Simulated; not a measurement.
# Ga8U8, RPBE: a self-consistent calculation at fixed positions

Program: an electronic-structure code (development build), plane waves with its own PAW datasets. The cell matches entry 1522410 of the Crystallography Open Database, at 1.000 times its volume per atom.

## Input

Lengths are in Å, energies in eV and positions fractional. Keys for the starting density, mixing and convergence are left out.

```yaml
crystal:
  lattice:
    - [4.7, 3.8, 0.0]
    - [4.7, -3.8, 0.0]
    - [0.0, 0.0, -9.42]
  atoms:
    - { symbol: Ga, position: [0.614, 0.906, 0.75] }
    - { symbol: Ga, position: [0.386, 0.094, 0.25] }
    - { symbol: Ga, position: [0.906, 0.614, 0.25] }
    - { symbol: Ga, position: [0.094, 0.386, 0.75] }
    - { symbol: Ga, position: [0.689, 0.311, 0.882] }
    - { symbol: Ga, position: [0.311, 0.689, 0.382] }
    - { symbol: Ga, position: [0.311, 0.689, 0.118] }
    - { symbol: Ga, position: [0.689, 0.311, 0.618] }
    - { symbol: U, position: [0.3, 0.3, 0.0] }
    - { symbol: U, position: [0.7, 0.7, 0.5] }
    - { symbol: U, position: [0.7, 0.7, 0.0] }
    - { symbol: U, position: [0.3, 0.3, 0.5] }
    - { symbol: U, position: [0.0, 0.0, 0.0] }
    - { symbol: U, position: [0.0, 0.0, 0.5] }
    - { symbol: U, position: [0.212, 0.788, 0.75] }
    - { symbol: U, position: [0.788, 0.212, 0.25] }
kpoints:
  mp_grid: { grid: [3, 3, 2], shift: [0.0, 0.0, 0.5] }
magnetization:
  spin_polarized: false
scf:
  occupations: { method: fermi_dirac, width: 0.0595 }
  lower_state_search: "off"
hamiltonian:
  pseudopotentials: { kind: paw }
  xc: rpbe
basis:
  ecutwfc: 420
```

## Result

- Free energy: -143171.9836 eV per cell, -8948.2490 eV per atom (its zero depends on the PAW datasets)
- Energy extrapolated to zero smearing: -143171.6839 eV per cell
- Valence electrons: 216
- k-points at the start of the run: 4
- Spin: not polarised

Electrons near each atom are the smooth valence density's integral over a sphere (radii in Å: Ga 1.40, U 1.40). The spheres may overlap, only waves up to 11 Å⁻¹ are summed, and the values aren't ionic charges.

| Atom | Electrons |
|---|---|
| Ga 1 | 12.37 |
| Ga 2 | 12.37 |
| Ga 3 | 12.37 |
| Ga 4 | 12.37 |
| Ga 5 | 12.52 |
| Ga 6 | 12.52 |
| Ga 7 | 12.52 |
| Ga 8 | 12.52 |
| U 9 | 11.20 |
| U 10 | 11.20 |
| U 11 | 11.20 |
| U 12 | 11.20 |
| U 13 | 11.51 |
| U 14 | 11.51 |
| U 15 | 11.15 |
| U 16 | 11.15 |

Long-wave Fourier components of the smooth valence density, as the integral over the cell of the density times exp(-iG·r), in electrons:

| h k l | d, Å | Re | Im |
|---|---|---|---|
| 0 1 0 | 5.910 | -2.11 | 0.00 |
| 1 0 0 | 5.910 | -2.11 | 0.00 |
| 0 1 1 | 5.006 | 11.2 | 0.00 |
| 0 1 -1 | 5.006 | -11.2 | 0.00 |
| 1 0 1 | 5.006 | -11.2 | 0.00 |
| 1 0 -1 | 5.006 | 11.2 | 0.00 |
| 0 0 2 | 4.710 | -2.51 | 0.00 |
| 1 1 0 | 4.700 | 7.55 | 0.00 |
| 1 -1 0 | 3.800 | -7.55 | 0.00 |
| 0 1 2 | 3.683 | -0.58 | 0.00 |
| 0 1 -2 | 3.683 | -0.58 | 0.00 |
| 1 0 2 | 3.683 | -0.58 | 0.00 |
| 1 0 -2 | 3.683 | -0.58 | 0.00 |
| 1 -1 1 | 3.524 | -13.2 | 0.00 |

This state isn't known to be the ground state.
